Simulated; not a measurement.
# Ti2O6Ba2, PBE +U: a self-consistent calculation at fixed positions

Program: an electronic-structure code (development build), plane waves with its own PAW datasets. The cell matches entry 1525437 of the Crystallography Open Database, at 1.050 times its volume per atom.

## Input

Lengths are in Å, energies in eV and positions fractional. Keys for the starting density, mixing and convergence are left out.

```yaml
crystal:
  lattice:
    - [4.05634623, 4.05634623, 0.0]
    - [0.0, 4.05634623, 4.09039048]
    - [4.05634623, 0.0, 4.09039048]
  atoms:
    - { symbol: Ti, position: [0.245, 0.255, 0.255] }
    - { symbol: Ti, position: [0.745, 0.755, 0.755] }
    - { symbol: O, position: [0.0105, 0.9895, 0.4895] }
    - { symbol: O, position: [0.5105, 0.4895, 0.9895] }
    - { symbol: O, position: [0.0105, 0.4895, 0.9895] }
    - { symbol: O, position: [0.5105, 0.9895, 0.4895] }
    - { symbol: O, position: [0.011, 0.489, 0.489] }
    - { symbol: O, position: [0.511, 0.989, 0.989] }
    - { symbol: Ba, position: [0.0, 0.0, 0.0] }
    - { symbol: Ba, position: [0.5, 0.5, 0.5] }
kpoints:
  mp_grid: { grid: [4, 4, 4], shift: [0.0, 0.5, 0.5] }
magnetization:
  spin_polarized: false
scf:
  occupations: { method: fermi_dirac }
hamiltonian:
  pseudopotentials: { kind: paw }
  xc: pbe
  hubbard:
    projectors: all-electron-ortho-atomic
    sites: [{ species: Ti, l: d, u: 4.69, j: 0.8 }]
basis:
  ecutwfc: 420
```

## Result

- Free energy: -20312.3709 eV per cell, -2031.2371 eV per atom (its zero depends on the PAW datasets)
- Energy extrapolated to zero smearing: -20312.3709 eV per cell
- Valence electrons: 80
- k-points at the start of the run: 11
- Spin: not polarised

Electrons near each atom are the smooth valence density's integral over a sphere (radii in Å: Ti 1.40, O 0.95, Ba 1.40). The spheres may overlap, only waves up to 11 Å⁻¹ are summed, and the values aren't ionic charges.

| Atom | Electrons |
|---|---|
| Ti 1 | 11.41 |
| Ti 2 | 11.41 |
| O 3 | 5.70 |
| O 4 | 5.70 |
| O 5 | 5.70 |
| O 6 | 5.70 |
| O 7 | 5.70 |
| O 8 | 5.70 |
| Ba 9 | 7.42 |
| Ba 10 | 7.42 |

Eigenvalues of the Hubbard occupation matrices (for one spin):

- Ti 1 3d: 0.17 0.18 0.18 0.28 0.29
- Ti 2 3d: 0.17 0.18 0.18 0.28 0.29

Long-wave Fourier components of the smooth valence density, as its integral over the cell times exp(-iG·r), in electrons:

| h k l | d, Å | Re | Im |
|---|---|---|---|
| 0 1 1 | 4.090 | -16.9 | -0.19 |
| 1 0 1 | 4.056 | -16.9 | 0.00 |
| 1 1 0 | 4.056 | -16.9 | 0.00 |
| 1 0 -1 | 2.880 | 11.3 | 2.13 |
| 1 1 2 | 2.880 | 11.3 | -2.13 |
| 1 2 1 | 2.880 | 11.3 | -2.13 |
| 1 -1 0 | 2.880 | 11.3 | 2.13 |
| 2 1 1 | 2.868 | 11.1 | 0.00 |
| 0 1 -1 | 2.868 | 11.1 | 0.00 |
| 0 0 2 | 2.348 | 14.4 | 3.74 |
| 0 2 0 | 2.348 | 14.4 | 3.74 |
| 2 0 0 | 2.348 | 14.4 | -3.74 |
| 2 2 2 | 2.348 | 14.4 | 3.74 |
| 0 2 2 | 2.045 | 29.9 | 3.81 |

This state isn't known to be the ground state.
